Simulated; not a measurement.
# Dy2H6O6, a composed functional: a self-consistent calculation at fixed positions

Program: an electronic-structure code (development build), plane waves with its own PAW datasets. The cell matches entry 4031385 of the Crystallography Open Database, at 1.027 times its volume per atom.

## Input

Lengths are in Å, energies in eV and positions fractional. Keys for the starting density, mixing and convergence are left out.

```yaml
crystal:
  lattice:
    - [6.34252, 0.0, 0.0]
    - [-3.17126, 5.492788, 0.0]
    - [0.0, 0.0, 3.609162]
  atoms:
    - { symbol: Dy, position: [0.33333, 0.66667, 0.25] }
    - { symbol: Dy, position: [0.66666, 0.33333, 0.75] }
    - { symbol: H, position: [0.29, 0.15, 0.25] }
    - { symbol: H, position: [0.14, 0.29, 0.75] }
    - { symbol: H, position: [0.85, 0.14, 0.25] }
    - { symbol: H, position: [0.71, 0.85, 0.75] }
    - { symbol: H, position: [0.86, 0.71, 0.25] }
    - { symbol: H, position: [0.15, 0.86, 0.75] }
    - { symbol: O, position: [0.3947, 0.3109, 0.25] }
    - { symbol: O, position: [0.0838, 0.3947, 0.75] }
    - { symbol: O, position: [0.6891, 0.0838, 0.25] }
    - { symbol: O, position: [0.6053, 0.6891, 0.75] }
    - { symbol: O, position: [0.9162, 0.6053, 0.25] }
    - { symbol: O, position: [0.3109, 0.9162, 0.75] }
kpoints:
  mp_grid: { grid: [4, 4, 5], shift: [0.0, 0.0, 0.5] }
magnetization:
  spin_polarized: false
scf:
  occupations: { method: fermi_dirac }
  lower_state_search: standard
hamiltonian:
  pseudopotentials: { kind: paw }
  xc: { exchange: r2scan, correlation: pbesol }
basis:
  ecutwfc: 500
```

## Result

- Free energy: -24777.9165 eV per cell, -1769.8512 eV per atom (its zero depends on the PAW datasets)
- Energy extrapolated to zero smearing: -24777.6513 eV per cell
- Valence electrons: 82
- k-points at the start of the run: 42 (the crystal's symmetry wasn't imposed)
- Spin: not polarised

Electrons near each atom are the smooth valence density's integral over a sphere (radii in Å: Dy 1.40, H 0.66, O 0.95). The spheres may overlap, only waves up to 11 Å⁻¹ are summed, and the values aren't ionic charges.

| Atom | Electrons |
|---|---|
| Dy 1 | 17.62 |
| Dy 2 | 17.62 |
| H 3 | 1.27 |
| H 4 | 1.27 |
| H 5 | 1.27 |
| H 6 | 1.27 |
| H 7 | 1.27 |
| H 8 | 1.27 |
| O 9 | 5.97 |
| O 10 | 5.97 |
| O 11 | 5.97 |
| O 12 | 5.97 |
| O 13 | 5.97 |
| O 14 | 5.97 |

Long-wave Fourier components of the smooth valence density, as its integral over the cell times exp(-iG·r), in electrons:

| h k l | d, Å | Re | Im |
|---|---|---|---|
| 0 1 0 | 5.493 | -18.7 | 0.00 |
| 1 0 0 | 5.493 | -18.7 | 0.00 |
| 1 -1 0 | 5.493 | -18.7 | 0.00 |
| 0 0 1 | 3.609 | -0.04 | 0.00 |
| 1 1 0 | 3.171 | 14.4 | 0.00 |
| 1 -2 0 | 3.171 | 14.4 | 0.00 |
| 2 -1 0 | 3.171 | 14.4 | 0.00 |
| 0 1 1 | 3.016 | 13.6 | 0.00 |
| 0 1 -1 | 3.016 | -13.6 | 0.00 |
| 1 0 1 | 3.016 | -13.6 | 0.00 |
| 1 0 -1 | 3.016 | 13.6 | 0.00 |
| 1 -1 1 | 3.016 | 13.6 | 0.00 |
| 1 -1 -1 | 3.016 | -13.6 | 0.00 |
| 0 2 0 | 2.746 | -13.1 | 0.00 |

This state isn't known to be the ground state.
